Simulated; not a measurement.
# Na2O8V2Ca2, r2SCAN: a self-consistent calculation at fixed positions

Program: an electronic-structure code (development build), plane waves with its own PAW datasets. The cell is strained, with displaced atoms. It was generated, and needn't be a real material.

## Input

Lengths are in Å, energies in eV and positions fractional. Keys for the starting density, mixing and convergence are left out.

```yaml
crystal:
  lattice:
    - [3.04902627, 4.8014425, 0.01093784]
    - [3.00123849, -4.77118465, 0.05700597]
    - [-0.08259927, 0.03546077, -7.36396015]
  atoms:
    - { symbol: Na, position: [0.50115091, 0.48222852, 0.00480336] }
    - { symbol: Na, position: [0.50072896, 0.52387871, 0.50350189] }
    - { symbol: O, position: [0.25593334, 0.76142179, 0.44039321] }
    - { symbol: O, position: [0.74750126, 0.22809797, 0.9307842] }
    - { symbol: O, position: [0.76060526, 0.26857989, 0.57118385] }
    - { symbol: O, position: [0.22161016, 0.74204369, 0.05980997] }
    - { symbol: O, position: [0.71793523, 0.83025794, 0.73678911] }
    - { symbol: O, position: [0.29533085, 0.18538371, 0.27150052] }
    - { symbol: O, position: [0.82502425, 0.71576073, 0.24087001] }
    - { symbol: O, position: [0.20084909, 0.29207173, 0.76522998] }
    - { symbol: V, position: [0.85969756, 0.14776356, 0.74052314] }
    - { symbol: V, position: [0.14284246, 0.84673628, 0.26198463] }
    - { symbol: Ca, position: [0.15758066, 0.82386961, 0.75480112] }
    - { symbol: Ca, position: [0.83055063, 0.15355599, 0.26084422] }
kpoints:
  mp_grid: { grid: [4, 4, 3], shift: [0.0, 0.0, 0.5] }
magnetization:
  spin_polarized: false
scf:
  occupations: { method: methfessel_paxton, width: 0.1613 }
  lower_state_search: "off"
hamiltonian:
  pseudopotentials: { kind: paw }
  xc: r2scan
basis:
  ecutwfc: 500
```

## Result

- Free energy: -17019.2527 eV per cell, -1215.6609 eV per atom (its zero depends on the PAW datasets)
- Energy extrapolated to zero smearing: -17019.2527 eV per cell
- Valence electrons: 112
- k-points at the start of the run: 26
- Spin: not polarised

Electrons near each atom are the smooth valence density's integral over a sphere (radii in Å: Na 1.40, O 0.95, V 1.40, Ca 1.40). The spheres may overlap, only waves up to 11 Å⁻¹ are summed, and the values aren't ionic charges.

| Atom | Electrons |
|---|---|
| Na 1 | 8.27 |
| Na 2 | 8.32 |
| O 3 | 5.81 |
| O 4 | 5.74 |
| O 5 | 5.79 |
| O 6 | 5.71 |
| O 7 | 5.82 |
| O 8 | 5.71 |
| O 9 | 5.80 |
| O 10 | 5.70 |
| V 11 | 15.55 |
| V 12 | 15.44 |
| Ca 13 | 8.33 |
| Ca 14 | 8.30 |

Long-wave Fourier components of the smooth valence density, as its integral over the cell times exp(-iG·r), in electrons:

| h k l | d, Å | Re | Im |
|---|---|---|---|
| 0 0 1 | 7.362 | -2.20 | 0.74 |
| 1 0 0 | 5.137 | 8.21 | 0.02 |
| 0 1 0 | 5.090 | 7.10 | 0.86 |
| 1 -1 0 | 4.786 | -1.73 | -0.39 |
| 1 0 -1 | 4.241 | 12.7 | -0.43 |
| 0 1 -1 | 4.235 | -14.3 | -1.14 |
| 1 0 1 | 4.186 | -11.9 | -0.18 |
| 0 1 1 | 4.140 | 12.2 | -1.70 |
| 1 -1 1 | 4.031 | -19.8 | -2.10 |
| 1 -1 -1 | 3.995 | 20.2 | -1.44 |
| 0 0 2 | 3.681 | -22.7 | 1.61 |
| 1 1 0 | 3.024 | 41.0 | 3.23 |
| 0 1 -2 | 3.018 | -31.8 | -2.09 |
| 1 0 -2 | 3.012 | -34.7 | -1.11 |

This state isn't known to be the ground state.
